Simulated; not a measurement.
# BeSm, PBE: a self-consistent calculation at fixed positions

Program: an electronic-structure code (development build), plane waves with its own PAW datasets. The cell is a known structure type with other elements put in, then strained and with its atoms displaced. It was generated, and needn't be a real material.

## Input

Lengths are in Å, energies in eV and positions fractional. Keys for the starting density, mixing and convergence are left out.

```yaml
crystal:
  lattice:
    - [3.174695, -0.030727, -0.058155]
    - [-0.030727, 3.258258, 0.014639]
    - [-0.058155, 0.014639, 3.309292]
  atoms:
    - { symbol: Be, position: [0.021728, 0.050451, 0.073862] }
    - { symbol: Sm, position: [0.519788, 0.560351, 0.461676] }
kpoints:
  mp_grid: { grid: [6, 6, 5], shift: [0.0, 0.0, 0.5] }
magnetization:
  spin_polarized: false
scf:
  occupations: { method: fermi_dirac }
  lower_state_search: "off"
hamiltonian:
  pseudopotentials: { kind: paw }
  xc: pbe
basis:
  ecutwfc: 420
```

## Result

- Free energy: -8332.1420 eV per cell, -4166.0710 eV per atom (its zero depends on the PAW datasets)
- Energy extrapolated to zero smearing: -8331.8365 eV per cell
- Valence electrons: 18
- k-points at the start of the run: 92
- Spin: not polarised

Electrons near each atom are the smooth valence density's integral over a sphere (radii in Å: Be 1.31, Sm 1.40). The spheres may overlap, only waves up to 11 Å⁻¹ are summed, and the values aren't ionic charges.

| Atom | Electrons |
|---|---|
| Be 1 | 1.95 |
| Sm 2 | 13.98 |

Long-wave Fourier components of the smooth valence density, as its integral over the cell times exp(-iG·r), in electrons:

| h k l | d, Å | Re | Im |
|---|---|---|---|
| 0 0 1 | 3.308 | -8.51 | -2.66 |
| 0 1 0 | 3.258 | -7.96 | 3.23 |
| 1 0 0 | 3.173 | -8.34 | 1.03 |
| 1 0 -1 | 2.332 | 6.16 | -2.21 |
| 0 1 1 | 2.331 | 6.46 | -1.03 |
| 0 1 -1 | 2.311 | 5.32 | -3.63 |
| 1 -1 0 | 2.295 | 6.23 | 1.60 |
| 1 1 0 | 2.252 | 5.47 | -3.01 |
| 1 0 1 | 2.250 | 6.15 | 0.62 |
| 1 -1 -1 | 1.914 | -4.77 | -0.08 |
| 1 1 -1 | 1.879 | -3.41 | 3.11 |
| 1 -1 1 | 1.858 | -3.99 | -2.13 |
| 1 1 1 | 1.845 | -4.29 | 1.18 |
| 0 0 2 | 1.654 | 2.90 | 1.63 |

This state isn't known to be the ground state.
